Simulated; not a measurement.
# Cu4S8Y4, r2SCAN: a self-consistent calculation at fixed positions

Program: an electronic-structure code (development build), plane waves with its own PAW datasets. The cell is strained, with displaced atoms. It was generated, and needn't be a real material.

## Input

Lengths are in Å, energies in eV and positions fractional. Keys for the starting density, mixing and convergence are left out.

```yaml
crystal:
  lattice:
    - [13.616463, 0.068058, 0.010837]
    - [0.020141, 4.007631, -0.033418]
    - [0.005068, -0.052804, 6.489148]
  atoms:
    - { symbol: Cu, position: [0.440297, 0.245263, 0.370603] }
    - { symbol: Cu, position: [0.050477, 0.748668, 0.898196] }
    - { symbol: Cu, position: [0.945334, 0.225925, 0.1233] }
    - { symbol: Cu, position: [0.5541, 0.747729, 0.597203] }
    - { symbol: S, position: [0.449807, 0.248073, 0.744902] }
    - { symbol: S, position: [0.031583, 0.718577, 0.256042] }
    - { symbol: S, position: [0.959065, 0.303699, 0.731407] }
    - { symbol: S, position: [0.55167, 0.748068, 0.25242] }
    - { symbol: "Y", position: [0.140891, 0.273019, 0.492806] }
    - { symbol: "Y", position: [0.372424, 0.695349, 0.982979] }
    - { symbol: "Y", position: [0.628022, 0.266851, 0.025044] }
    - { symbol: "Y", position: [0.863614, 0.732637, 0.486599] }
    - { symbol: S, position: [0.296231, 0.24652, 0.231471] }
    - { symbol: S, position: [0.195208, 0.771813, 0.74022] }
    - { symbol: S, position: [0.780845, 0.21756, 0.280878] }
    - { symbol: S, position: [0.700375, 0.710501, 0.760484] }
kpoints:
  mp_grid: { grid: [2, 5, 3], shift: [0.0, 0.5, 0.5] }
magnetization:
  spin_polarized: false
scf:
  occupations: { method: fermi_dirac }
  lower_state_search: "off"
hamiltonian:
  pseudopotentials: { kind: paw }
  xc: r2scan
basis:
  ecutwfc: 500
```

## Result

- Free energy: -49234.6676 eV per cell, -3077.1667 eV per atom (its zero depends on the PAW datasets)
- Energy extrapolated to zero smearing: -49234.6675 eV per cell
- Valence electrons: 168
- k-points at the start of the run: 16
- Spin: not polarised

Electrons near each atom are the smooth valence density's integral over a sphere (radii in Å: Cu 1.40, S 1.32, Y 1.40). The spheres may overlap, only waves up to 11 Å⁻¹ are summed, and the values aren't ionic charges.

| Atom | Electrons |
|---|---|
| Cu 1 | 18.54 |
| Cu 2 | 18.55 |
| Cu 3 | 18.36 |
| Cu 4 | 18.54 |
| S 5 | 5.44 |
| S 6 | 5.47 |
| S 7 | 5.40 |
| S 8 | 5.49 |
| Y 9 | 8.76 |
| Y 10 | 8.76 |
| Y 11 | 8.80 |
| Y 12 | 8.81 |
| S 13 | 5.51 |
| S 14 | 5.48 |
| S 15 | 5.47 |
| S 16 | 5.41 |

Long-wave Fourier components of the smooth valence density, as its integral over the cell times exp(-iG·r), in electrons:

| h k l | d, Å | Re | Im |
|---|---|---|---|
| 1 0 0 | 13.616 | -0.76 | 0.29 |
| 2 0 0 | 6.808 | 51.5 | 0.73 |
| 0 0 1 | 6.489 | -1.32 | -5.96 |
| 1 0 1 | 5.861 | 28.2 | -0.49 |
| 1 0 -1 | 5.854 | 24.0 | -2.26 |
| 2 0 1 | 4.701 | 29.2 | -1.67 |
| 2 0 -1 | 4.693 | -24.0 | 1.88 |
| 3 0 0 | 4.539 | 3.07 | -0.17 |
| 0 1 0 | 4.007 | -3.90 | -0.09 |
| 1 1 0 | 3.855 | -0.81 | 2.19 |
| 1 -1 0 | 3.834 | 3.90 | -0.19 |
| 3 0 1 | 3.722 | 47.1 | -3.05 |
| 3 0 -1 | 3.716 | 44.2 | -0.99 |
| 2 1 0 | 3.469 | 29.7 | 3.64 |

This state isn't known to be the ground state.
